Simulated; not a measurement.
# NaCeSe2, a composed functional: a self-consistent calculation at fixed positions

Program: an electronic-structure code (development build), plane waves with its own PAW datasets. The cell is a known structure type with other elements put in, at an estimated volume. It was generated, and needn't be a real material.

## Input

Lengths are in Å, energies in eV and positions fractional. Keys for the starting density, mixing and convergence are left out.

```yaml
crystal:
  lattice:
    - [2.081212, 3.604763, 0.0]
    - [-2.081212, 3.604763, 0.0]
    - [0.0, -2.403172, 7.104276]
  atoms:
    - { symbol: Na, position: [0.0, 0.0, 0.0] }
    - { symbol: Ce, position: [0.5, 0.5, 0.5], spin: 1.0 }
    - { symbol: Se, position: [0.24238, 0.24238, 0.72714] }
    - { symbol: Se, position: [0.75762, 0.75762, 0.27286] }
kpoints:
  mp_grid: { grid: [3, 3, 2], shift: [0, 0, 0] }
magnetization:
  spin_polarized: true
scf:
  occupations: { method: fermi_dirac, width: 0.0122 }
hamiltonian:
  pseudopotentials: { kind: paw }
  xc: { preset: r2scan0, exx: 0.165 }
basis:
  ecutwfc: 500
```

## Result

The hybrid ran on the mesh above. Its free energy and density were then corrected to a 5×5×3 mesh, by adding the change that an r2SCAN run showed between the two meshes.

- Free energy: -19040.9350 eV per cell, -4760.2337 eV per atom (its zero depends on the PAW datasets)
- Valence electrons: 53
- k-points at the start of the run: 8
- Spin: collinear
- Total spin moment of the cell: about 1.0 μB

Electrons near each atom are the smooth valence density's integral over a sphere (radii in Å: Na 1.40, Ce 1.40, Se 1.40). The spheres may overlap, only waves up to 11 Å⁻¹ are summed, and the values aren't ionic charges. The spin moments are the program's own, from other spheres that don't overlap.

| Atom | Electrons | Spin moment, μB |
|---|---|---|
| Na 1 | 8.23 | 0.00 |
| Ce 2 | 9.31 | 0.99 |
| Se 3 | 15.18 | -0.02 |
| Se 4 | 15.18 | -0.02 |

Long-wave Fourier components of the smooth valence density, as its integral over the cell times exp(-iG·r), in electrons:

| h k l | d, Å | Re | Im |
|---|---|---|---|
| 0 0 1 | 7.104 | -5.74 | 0.00 |
| 0 1 0 | 3.554 | 2.42 | 0.00 |
| 1 0 0 | 3.554 | 2.42 | 0.00 |
| 1 1 -1 | 3.554 | 2.42 | 0.00 |
| 0 0 2 | 3.552 | -10.3 | 0.00 |
| 1 0 -1 | 3.415 | -11.1 | 0.00 |
| 0 1 -1 | 3.415 | -11.1 | 0.00 |
| 1 1 0 | 3.415 | -11.1 | 0.00 |
| 0 1 1 | 2.986 | 32.7 | 0.00 |
| 1 0 1 | 2.986 | 32.7 | 0.00 |
| 1 1 -2 | 2.986 | 32.7 | 0.00 |
| 0 1 -2 | 2.752 | 7.41 | 0.00 |
| 1 0 -2 | 2.752 | 7.41 | 0.00 |
| 1 1 1 | 2.752 | 7.41 | 0.00 |

This state isn't known to be the ground state. A hybrid can settle in a wrong state on a partly filled d or f shell, so these values are doubtful.
